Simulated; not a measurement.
# Pb2N8Cs2, PBEsol: a self-consistent calculation at fixed positions

Program: an electronic-structure code (development build), plane waves with its own PAW datasets. The cell is a known structure type with other elements put in, at an estimated volume. It was generated, and needn't be a real material.

## Input

Lengths are in Å, energies in eV and positions fractional. Keys for the starting density, mixing and convergence are left out.

```yaml
crystal:
  lattice:
    - [5.681625, 0.0, 0.0]
    - [0.0, 5.681625, 0.0]
    - [0.0, 0.0, 7.783693]
  atoms:
    - { symbol: Pb, position: [0.25, 0.25, 0.5] }
    - { symbol: Pb, position: [0.75, 0.75, 0.5] }
    - { symbol: "N", position: [0.60683, 0.10683, 0.30605] }
    - { symbol: "N", position: [0.39317, 0.60683, 0.30605] }
    - { symbol: "N", position: [0.89317, 0.39317, 0.30605] }
    - { symbol: "N", position: [0.10683, 0.89317, 0.30605] }
    - { symbol: "N", position: [0.60683, 0.39317, 0.69395] }
    - { symbol: "N", position: [0.39317, 0.89317, 0.69395] }
    - { symbol: "N", position: [0.89317, 0.10683, 0.69395] }
    - { symbol: "N", position: [0.10683, 0.60683, 0.69395] }
    - { symbol: Cs, position: [0.25, 0.25, 0.0] }
    - { symbol: Cs, position: [0.75, 0.75, 0.0] }
kpoints:
  mp_grid: { grid: [3, 3, 3], shift: [0.5, 0.5, 0.0] }
magnetization:
  spin_polarized: false
scf:
  occupations: { method: cold, width: 0.0705 }
  lower_state_search: "off"
hamiltonian:
  pseudopotentials: { kind: paw }
  xc: pbesol
basis:
  ecutwfc: 420
```

## Result

- Free energy: -37680.3643 eV per cell, -3140.0304 eV per atom (its zero depends on the PAW datasets)
- Energy extrapolated to zero smearing: -37680.3585 eV per cell
- Valence electrons: 86
- k-points at the start of the run: 6
- Spin: not polarised

Electrons near each atom are the smooth valence density's integral over a sphere (radii in Å: Pb 1.40, N 1.02, Cs 1.40). The spheres may overlap, only waves up to 11 Å⁻¹ are summed, and the values aren't ionic charges.

| Atom | Electrons |
|---|---|
| Pb 1 | 11.75 |
| Pb 2 | 11.75 |
| N 3 | 4.20 |
| N 4 | 4.20 |
| N 5 | 4.20 |
| N 6 | 4.20 |
| N 7 | 4.20 |
| N 8 | 4.20 |
| N 9 | 4.20 |
| N 10 | 4.20 |
| Cs 11 | 6.68 |
| Cs 12 | 6.68 |

Long-wave Fourier components of the smooth valence density, as its integral over the cell times exp(-iG·r), in electrons:

| h k l | d, Å | Re | Im |
|---|---|---|---|
| 0 0 1 | 7.784 | -23.1 | 0.00 |
| 1 1 0 | 4.018 | -16.0 | 0.00 |
| 1 -1 0 | 4.018 | 16.0 | 0.00 |
| 0 0 2 | 3.892 | 3.57 | 0.00 |
| 1 1 1 | 3.570 | 5.28 | 0.00 |
| 1 1 -1 | 3.570 | 5.28 | 0.00 |
| 1 -1 1 | 3.570 | -5.28 | 0.00 |
| 1 -1 -1 | 3.570 | -5.28 | 0.00 |
| 0 2 0 | 2.841 | -13.6 | 0.00 |
| 2 0 0 | 2.841 | -13.6 | 0.00 |
| 1 1 2 | 2.795 | -25.9 | 0.00 |
| 1 1 -2 | 2.795 | -25.9 | 0.00 |
| 1 -1 2 | 2.795 | 25.9 | 0.00 |
| 1 -1 -2 | 2.795 | 25.9 | 0.00 |

This state isn't known to be the ground state.
